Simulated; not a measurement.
# Pd2SmB2, r2SCAN +U: a self-consistent calculation at fixed positions

Program: an electronic-structure code (development build), plane waves with its own PAW datasets. The cell is a known structure type with other elements put in, at an estimated volume. It was generated, and needn't be a real material.

## Input

Lengths are in Å, energies in eV and positions fractional. Keys for the starting density, mixing and convergence are left out.

```yaml
crystal:
  lattice:
    - [0.0, 3.84112979, 0.0]
    - [3.84112979, 0.0, 0.0]
    - [1.9205644, 1.9205644, -4.54851249]
  atoms:
    - { symbol: Pd, position: [0.75, 0.25, 0.5], spin: 1.0 }
    - { symbol: Pd, position: [0.25, 0.75, 0.5], spin: 1.0 }
    - { symbol: Sm, position: [0.0, 0.0, 0.0], spin: 5.0 }
    - { symbol: B, position: [0.38, 0.38, 0.24] }
    - { symbol: B, position: [0.62, 0.62, 0.76] }
kpoints:
  mp_grid: { grid: [5, 5, 4], shift: [0.5, 0.5, 0.0] }
magnetization:
  spin_polarized: true
scf:
  occupations: { method: methfessel_paxton, width: 0.0178 }
hamiltonian:
  pseudopotentials: { kind: paw }
  xc: r2scan
  hubbard:
    projectors: all-electron-ortho-atomic
    sites:
      - { species: Pd, l: d, u_eff: 1.45 }
      - { species: Sm, l: f, u_eff: 7.01 }
basis:
  ecutwfc: 500
```

## Result

- Free energy: -22541.8797 eV per cell, -4508.3759 eV per atom (its zero depends on the PAW datasets)
- Energy extrapolated to zero smearing: -22541.8797 eV per cell
- Valence electrons: 58
- k-points at the start of the run: 51 (the crystal's symmetry wasn't imposed)
- Spin: collinear
- Total spin moment of the cell: about 5.8 μB

Electrons near each atom are the smooth valence density's integral over a sphere (radii in Å: Pd 1.40, Sm 1.40, B 1.15). The spheres may overlap, only waves up to 11 Å⁻¹ are summed, and the values aren't ionic charges. The spin moments are the program's own, from other spheres that don't overlap.

| Atom | Electrons | Spin moment, μB |
|---|---|---|
| Pd 1 | 17.79 | 0.12 |
| Pd 2 | 17.79 | 0.12 |
| Sm 3 | 13.69 | 5.12 |
| B 4 | 2.73 | 0.03 |
| B 5 | 2.73 | 0.03 |

Long-wave Fourier components of the smooth valence density, as its integral over the cell times exp(-iG·r), in electrons:

| h k l | d, Å | Re | Im |
|---|---|---|---|
| 0 0 1 | 4.548 | -17.4 | 0.00 |
| 0 1 0 | 3.539 | 7.43 | 0.00 |
| 1 0 0 | 3.539 | 7.44 | 0.00 |
| 0 1 1 | 3.539 | 7.43 | 0.00 |
| 1 0 1 | 3.539 | 7.43 | 0.00 |
| 1 -1 0 | 2.716 | -11.5 | 0.00 |
| 1 1 1 | 2.716 | -11.5 | 0.00 |
| 0 1 -1 | 2.380 | 7.56 | 0.00 |
| 1 0 -1 | 2.380 | 7.57 | 0.00 |
| 0 1 2 | 2.380 | 7.55 | 0.00 |
| 1 0 2 | 2.380 | 7.56 | 0.00 |
| 1 1 0 | 2.332 | 24.6 | 0.00 |
| 1 -1 1 | 2.332 | 24.6 | 0.00 |
| 1 -1 -1 | 2.332 | 24.6 | 0.00 |

This state isn't known to be the ground state. An open f shell has many self-consistent states, and a run often ends in a higher one.
